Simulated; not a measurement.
# Ti2Cd2, PBE: a self-consistent calculation at fixed positions

Program: an electronic-structure code (development build), plane waves with its own PAW datasets. The cell is a crystal's, with a point defect. It was generated, and needn't be a real material.

## Input

Lengths are in Å, energies in eV and positions fractional. Keys for the starting density, mixing and convergence are left out.

```yaml
crystal:
  lattice:
    - [2.852581, -0.000836, 0.003817]
    - [-0.000836, 2.901761, 0.044023]
    - [0.011768, 0.135738, 9.115282]
  atoms:
    - { symbol: Ti, position: [0.970991, 0.469328, 0.603118] }
    - { symbol: Cd, position: [0.511863, 0.994281, 0.396835] }
    - { symbol: Ti, position: [0.940471, 0.495504, 0.130385] }
    - { symbol: Cd, position: [0.492369, 0.069643, 0.872623] }
kpoints:
  mp_grid: { grid: [6, 6, 2], shift: [0.0, 0.0, 0.0] }
magnetization:
  spin_polarized: false
scf:
  occupations: { method: fermi_dirac }
  lower_state_search: "off"
hamiltonian:
  pseudopotentials: { kind: paw }
  xc: pbe
basis:
  ecutwfc: 420
```

## Result

- Free energy: -21507.6330 eV per cell, -5376.9083 eV per atom (its zero depends on the PAW datasets)
- Energy extrapolated to zero smearing: -21507.5348 eV per cell
- Valence electrons: 64
- k-points at the start of the run: 40
- Spin: not polarised

Electrons near each atom are the smooth valence density's integral over a sphere (radii in Å: Ti 1.40, Cd 1.40). The spheres may overlap, only waves up to 11 Å⁻¹ are summed, and the values aren't ionic charges.

| Atom | Electrons |
|---|---|
| Ti 1 | 10.88 |
| Cd 2 | 19.07 |
| Ti 3 | 10.70 |
| Cd 4 | 18.88 |

Long-wave Fourier components of the smooth valence density, as its integral over the cell times exp(-iG·r), in electrons:

| h k l | d, Å | Re | Im |
|---|---|---|---|
| 0 0 1 | 9.112 | -3.21 | 0.74 |
| 0 0 2 | 4.556 | 5.95 | 14.0 |
| 0 0 3 | 3.037 | -8.14 | -1.23 |
| 0 1 0 | 2.901 | 11.2 | -6.67 |
| 1 0 0 | 2.853 | -12.7 | 4.14 |
| 0 1 1 | 2.788 | 3.40 | -1.70 |
| 0 1 -1 | 2.740 | -6.14 | -4.69 |
| 1 0 1 | 2.724 | 2.28 | -2.49 |
| 1 0 -1 | 2.720 | -1.81 | 1.54 |
| 0 1 2 | 2.481 | 4.79 | 33.4 |
| 1 0 2 | 2.421 | 1.45 | -32.9 |
| 1 0 -2 | 2.415 | -4.42 | 33.6 |
| 0 1 -2 | 2.414 | -1.57 | -32.6 |
| 0 0 4 | 2.278 | -30.2 | 2.68 |

This state isn't known to be the ground state.
